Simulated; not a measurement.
# N2Ti2I2, r2SCAN: a self-consistent calculation at fixed positions

Program: an electronic-structure code (development build), plane waves with its own PAW datasets. The cell is strained, with displaced atoms. It was generated, and needn't be a real material.

## Input

Lengths are in Å, energies in eV and positions fractional. Keys for the starting density, mixing and convergence are left out.

```yaml
crystal:
  lattice:
    - [3.89084, 0.07923, -0.021102]
    - [0.070666, 3.477967, 0.034459]
    - [-0.047949, 0.087789, 8.759499]
  atoms:
    - { symbol: "N", position: [0.012665, 0.016497, 0.976211] }
    - { symbol: "N", position: [0.503459, 0.47818, 0.031408] }
    - { symbol: Ti, position: [0.044867, 0.49536, 0.080336] }
    - { symbol: Ti, position: [0.463327, 0.009608, 0.913956] }
    - { symbol: I, position: [0.997379, 0.018593, 0.299481] }
    - { symbol: I, position: [0.478061, 0.516254, 0.685932] }
kpoints:
  mp_grid: { grid: [5, 5, 2], shift: [0.5, 0.0, 0.5] }
magnetization:
  spin_polarized: false
scf:
  occupations: { method: fermi_dirac, width: 0.0168 }
  lower_state_search: "off"
hamiltonian:
  pseudopotentials: { kind: paw }
  xc: r2scan
basis:
  ecutwfc: 500
```

## Result

- Free energy: -20841.3800 eV per cell, -3473.5633 eV per atom (its zero depends on the PAW datasets)
- Energy extrapolated to zero smearing: -20841.3800 eV per cell
- Valence electrons: 68
- k-points at the start of the run: 25
- Spin: not polarised

Electrons near each atom are the smooth valence density's integral over a sphere (radii in Å: N 1.02, Ti 1.40, I 1.40). The spheres may overlap, only waves up to 11 Å⁻¹ are summed, and the values aren't ionic charges.

| Atom | Electrons |
|---|---|
| N 1 | 5.13 |
| N 2 | 5.09 |
| Ti 3 | 11.98 |
| Ti 4 | 11.74 |
| I 5 | 15.27 |
| I 6 | 15.24 |

Long-wave Fourier components of the smooth valence density, as its integral over the cell times exp(-iG·r), in electrons:

| h k l | d, Å | Re | Im |
|---|---|---|---|
| 0 0 1 | 8.758 | 17.7 | -0.40 |
| 0 0 2 | 4.379 | -2.51 | -1.87 |
| 1 0 0 | 3.888 | 0.01 | -6.12 |
| 1 0 -1 | 3.569 | -0.55 | 24.7 |
| 1 0 1 | 3.539 | 2.57 | -31.2 |
| 0 1 0 | 3.475 | -0.03 | -1.85 |
| 0 1 1 | 3.253 | -1.33 | -12.8 |
| 0 1 -1 | 3.208 | 2.92 | 9.64 |
| 1 0 -2 | 2.924 | 0.43 | -4.48 |
| 0 0 3 | 2.919 | 23.1 | 1.93 |
| 1 0 2 | 2.891 | -1.92 | 1.90 |
| 0 1 2 | 2.749 | 0.03 | 25.1 |
| 0 1 -2 | 2.696 | -2.78 | -26.3 |
| 1 1 0 | 2.645 | 11.5 | -0.28 |

This state isn't known to be the ground state.
